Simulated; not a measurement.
# AgAsSe2, a composed functional: a self-consistent calculation at fixed positions

Program: an electronic-structure code (development build), plane waves with its own PAW datasets. The cell is strained, with displaced atoms. It was generated, and needn't be a real material.

## Input

Lengths are in Å, energies in eV and positions fractional. Keys for the starting density, mixing and convergence are left out.

```yaml
crystal:
  lattice:
    - [4.048819, -0.01859, -0.03394]
    - [-2.040509, 3.344333, 0.013699]
    - [-2.088657, 1.114418, 6.688793]
  atoms:
    - { symbol: Ag, position: [0.496156, 0.49347, 0.500535] }
    - { symbol: As, position: [0.003408, 0.992837, 0.002007] }
    - { symbol: Se, position: [0.253405, 0.743703, 0.773753] }
    - { symbol: Se, position: [0.74985, 0.274608, 0.216611] }
kpoints:
  mp_grid: { grid: [3, 4, 2], shift: [0, 0, 0] }
magnetization:
  spin_polarized: false
scf:
  occupations: { method: fermi_dirac, width: 0.1233 }
hamiltonian:
  pseudopotentials: { kind: paw }
  xc: { exchange: pbe, correlation: pbe, exx: { coeff: 0.436 } }
basis:
  ecutwfc: 420
```

## Result

The hybrid ran on the mesh above. Its free energy and density were then corrected to a 5×6×3 mesh, by adding the change that a PBE run showed between the two meshes.

- Free energy: -23396.3239 eV per cell, -5849.0810 eV per atom (its zero depends on the PAW datasets)
- Valence electrons: 66
- k-points at the start of the run: 14
- Spin: not polarised

Electrons near each atom are the smooth valence density's integral over a sphere (radii in Å: Ag 1.40, As 1.40, Se 1.40). The spheres may overlap, only waves up to 11 Å⁻¹ are summed, and the values aren't ionic charges.

| Atom | Electrons |
|---|---|
| Ag 1 | 17.85 |
| As 2 | 13.63 |
| Se 3 | 14.99 |
| Se 4 | 15.02 |

Long-wave Fourier components of the smooth valence density, as the integral over the cell of the density times exp(-iG·r), in electrons:

| h k l | d, Å | Re | Im |
|---|---|---|---|
| 0 0 1 | 6.672 | 1.41 | 0.07 |
| 1 -1 -1 | 3.432 | -4.81 | -0.39 |
| 1 0 0 | 3.387 | -3.35 | -0.56 |
| 0 0 2 | 3.336 | 2.46 | -1.67 |
| 0 1 0 | 3.291 | -5.26 | 0.01 |
| 1 0 -1 | 3.274 | 1.23 | 1.20 |
| 1 -1 0 | 3.269 | 1.03 | -2.00 |
| 0 1 1 | 3.162 | 0.96 | 1.44 |
| 1 -1 -2 | 2.873 | 42.3 | -0.78 |
| 1 0 1 | 2.818 | 42.0 | 0.34 |
| 0 1 -1 | 2.778 | 41.1 | -0.68 |
| 1 0 -2 | 2.632 | -9.16 | 0.15 |
| 1 -1 1 | 2.607 | -7.99 | -0.90 |
| 0 1 2 | 2.560 | -7.34 | -0.23 |

This state isn't known to be the ground state.
